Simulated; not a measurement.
# Hg4Eu4, PBE: a self-consistent calculation at fixed positions

Program: an electronic-structure code (development build), plane waves with its own PAW datasets. The cell is strained, with displaced atoms. It was generated, and needn't be a real material.

## Input

Lengths are in Å, energies in eV and positions fractional. Keys for the starting density, mixing and convergence are left out.

```yaml
crystal:
  lattice:
    - [3.822061, 3.783211, -3.813322]
    - [-3.835049, 3.785747, 3.80287]
    - [3.838653, -0.01172, 3.818194]
  atoms:
    - { symbol: Hg, position: [0.246676, 0.236287, 0.502887] }
    - { symbol: Hg, position: [0.758212, 0.756801, 0.507264] }
    - { symbol: Hg, position: [0.492995, 0.987915, 0.021315] }
    - { symbol: Hg, position: [0.997871, 0.496825, 0.010142] }
    - { symbol: Eu, position: [0.011146, 0.998552, 0.009059] }
    - { symbol: Eu, position: [0.503515, 0.494701, 0.010191] }
    - { symbol: Eu, position: [0.718848, 0.255619, 0.499609] }
    - { symbol: Eu, position: [0.236256, 0.749319, 0.5052] }
kpoints:
  mp_grid: { grid: [3, 3, 4], shift: [0.5, 0.5, 0.0] }
magnetization:
  spin_polarized: false
scf:
  occupations: { method: fermi_dirac }
  lower_state_search: "off"
hamiltonian:
  pseudopotentials: { kind: paw }
  xc: pbe
basis:
  ecutwfc: 420
```

## Result

- Free energy: -90297.5163 eV per cell, -11287.1895 eV per atom (its zero depends on the PAW datasets)
- Energy extrapolated to zero smearing: -90295.8321 eV per cell
- Valence electrons: 148
- k-points at the start of the run: 19
- Spin: not polarised

Electrons near each atom are the smooth valence density's integral over a sphere (radii in Å: Hg 1.40, Eu 1.40). The spheres may overlap, only waves up to 11 Å⁻¹ are summed, and the values aren't ionic charges.

| Atom | Electrons |
|---|---|
| Hg 1 | 18.66 |
| Hg 2 | 18.64 |
| Hg 3 | 18.65 |
| Hg 4 | 18.64 |
| Eu 5 | 14.73 |
| Eu 6 | 14.73 |
| Eu 7 | 14.73 |
| Eu 8 | 14.73 |

Long-wave Fourier components of the smooth valence density, as its integral over the cell times exp(-iG·r), in electrons:

| h k l | d, Å | Re | Im |
|---|---|---|---|
| 0 1 0 | 6.200 | 1.68 | 0.70 |
| 1 0 0 | 6.197 | -0.30 | -1.48 |
| 0 0 1 | 5.414 | -0.21 | -3.55 |
| 1 -1 0 | 5.400 | 0.32 | -6.78 |
| 0 1 -1 | 4.091 | -0.90 | 1.45 |
| 1 0 -1 | 4.078 | 0.41 | -2.07 |
| 1 0 1 | 4.076 | 0.20 | 0.41 |
| 0 1 1 | 4.065 | -2.36 | -0.40 |
| 1 -1 1 | 3.834 | -13.3 | 5.87 |
| 1 -1 -1 | 3.813 | -13.3 | 1.59 |
| 1 1 0 | 3.784 | -13.0 | -0.14 |
| 1 -2 0 | 3.252 | 4.44 | 1.27 |
| 2 -1 0 | 3.250 | 2.66 | 0.11 |
| 1 1 -1 | 3.108 | 0.53 | -5.58 |

This state isn't known to be the ground state.
